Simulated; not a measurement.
# Pd4Ca2, a composed functional: a self-consistent calculation at fixed positions

Program: an electronic-structure code (development build), plane waves with its own PAW datasets. The cell is a known structure type with other elements put in, at an estimated volume. It was generated, and needn't be a real material.

## Input

Lengths are in Å, energies in eV and positions fractional. Keys for the starting density, mixing and convergence are left out.

```yaml
crystal:
  lattice:
    - [3.597626, 0.0, 0.0]
    - [0.0, 3.597626, 0.0]
    - [0.0, 0.0, 7.350715]
  atoms:
    - { symbol: Pd, position: [0.0, 0.0, 0.0] }
    - { symbol: Pd, position: [0.5, 0.5, 0.0] }
    - { symbol: Pd, position: [0.5, 0.0, 0.63] }
    - { symbol: Pd, position: [0.0, 0.5, 0.37] }
    - { symbol: Ca, position: [0.5, 0.0, 0.27] }
    - { symbol: Ca, position: [0.0, 0.5, 0.73] }
kpoints:
  mp_grid: { grid: [5, 5, 3], shift: [0.5, 0.5, 0.5] }
magnetization:
  spin_polarized: false
scf:
  occupations: { method: fermi_dirac, width: 0.1427 }
  lower_state_search: "off"
hamiltonian:
  pseudopotentials: { kind: paw }
  xc: { exchange: rpw86, correlation: pbe }
basis:
  ecutwfc: 420
```

## Result

- Free energy: -31742.2457 eV per cell, -5290.3743 eV per atom (its zero depends on the PAW datasets)
- Energy extrapolated to zero smearing: -31742.1752 eV per cell
- Valence electrons: 92
- k-points at the start of the run: 12
- Spin: not polarised

Electrons near each atom are the smooth valence density's integral over a sphere (radii in Å: Pd 1.40, Ca 1.40). The spheres may overlap, only waves up to 11 Å⁻¹ are summed, and the values aren't ionic charges.

| Atom | Electrons |
|---|---|
| Pd 1 | 17.64 |
| Pd 2 | 17.64 |
| Pd 3 | 17.37 |
| Pd 4 | 17.37 |
| Ca 5 | 9.09 |
| Ca 6 | 9.09 |

Long-wave Fourier components of the smooth valence density, as its integral over the cell times exp(-iG·r), in electrons:

| h k l | d, Å | Re | Im |
|---|---|---|---|
| 0 0 1 | 7.351 | 8.29 | 0.00 |
| 0 0 2 | 3.675 | 12.3 | 0.00 |
| 0 1 1 | 3.231 | 0.00 | 6.05 |
| 0 1 -1 | 3.231 | 0.00 | -6.05 |
| 1 0 1 | 3.231 | 0.00 | -6.05 |
| 1 0 -1 | 3.231 | 0.00 | 6.05 |
| 0 1 2 | 2.571 | 0.00 | -17.9 |
| 0 1 -2 | 2.571 | 0.00 | 17.9 |
| 1 0 2 | 2.571 | 0.00 | 17.9 |
| 1 0 -2 | 2.571 | 0.00 | -17.9 |
| 1 1 0 | 2.544 | -9.74 | 0.00 |
| 1 -1 0 | 2.544 | -9.74 | 0.00 |
| 0 0 3 | 2.450 | 37.5 | 0.00 |
| 1 1 1 | 2.404 | 33.0 | 0.00 |

This state isn't known to be the ground state.
